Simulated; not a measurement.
# Au3BCe, PBE: a self-consistent calculation at fixed positions

Program: an electronic-structure code (development build), plane waves with its own PAW datasets. The cell is a known structure type with other elements put in, then strained and with its atoms displaced. It was generated, and needn't be a real material.

## Input

Lengths are in Å, energies in eV and positions fractional. Keys for the starting density, mixing and convergence are left out.

```yaml
crystal:
  lattice:
    - [3.967981, 0.071039, 0.022063]
    - [0.071039, 4.133473, 0.009713]
    - [0.027951, 0.012305, 5.177805]
  atoms:
    - { symbol: Au, position: [0.024898, 0.507275, 0.486062] }
    - { symbol: Au, position: [0.506435, 0.03773, 0.470804] }
    - { symbol: B, position: [0.479124, 0.541389, 0.686374] }
    - { symbol: Ce, position: [0.005199, 0.99085, 0.023808] }
    - { symbol: Au, position: [0.549494, 0.465778, 0.115037] }
kpoints:
  mp_grid: { grid: [5, 4, 4], shift: [0.0, 0.5, 0.0] }
magnetization:
  spin_polarized: false
scf:
  occupations: { method: fermi_dirac }
  lower_state_search: "off"
hamiltonian:
  pseudopotentials: { kind: paw }
  xc: pbe
basis:
  ecutwfc: 420
```

## Result

- Free energy: -46179.3889 eV per cell, -9235.8778 eV per atom (its zero depends on the PAW datasets)
- Energy extrapolated to zero smearing: -46179.2703 eV per cell
- Valence electrons: 72
- k-points at the start of the run: 40
- Spin: not polarised

Electrons near each atom are the smooth valence density's integral over a sphere (radii in Å: Au 1.40, B 1.15, Ce 1.40). The spheres may overlap, only waves up to 11 Å⁻¹ are summed, and the values aren't ionic charges.

| Atom | Electrons |
|---|---|
| Au 1 | 18.15 |
| Au 2 | 18.12 |
| B 3 | 2.78 |
| Ce 4 | 9.45 |
| Au 5 | 18.25 |

Long-wave Fourier components of the smooth valence density, as its integral over the cell times exp(-iG·r), in electrons:

| h k l | d, Å | Re | Im |
|---|---|---|---|
| 0 0 1 | 5.178 | -12.2 | -14.0 |
| 0 1 0 | 4.131 | -9.50 | -4.93 |
| 1 0 0 | 3.966 | -8.89 | 2.26 |
| 0 1 1 | 3.236 | -5.62 | 5.18 |
| 0 1 -1 | 3.222 | -0.48 | -4.30 |
| 1 0 1 | 3.165 | -0.75 | 10.9 |
| 1 0 -1 | 3.132 | -5.89 | -2.58 |
| 1 1 0 | 2.913 | -5.26 | 4.27 |
| 1 -1 0 | 2.812 | -7.17 | -6.34 |
| 0 0 2 | 2.589 | 23.1 | -6.40 |
| 1 1 1 | 2.551 | 29.4 | -8.75 |
| 1 1 -1 | 2.526 | 28.8 | -1.73 |
| 1 -1 1 | 2.476 | 23.8 | -5.85 |
| 1 -1 -1 | 2.466 | 31.2 | -0.64 |

This state isn't known to be the ground state.
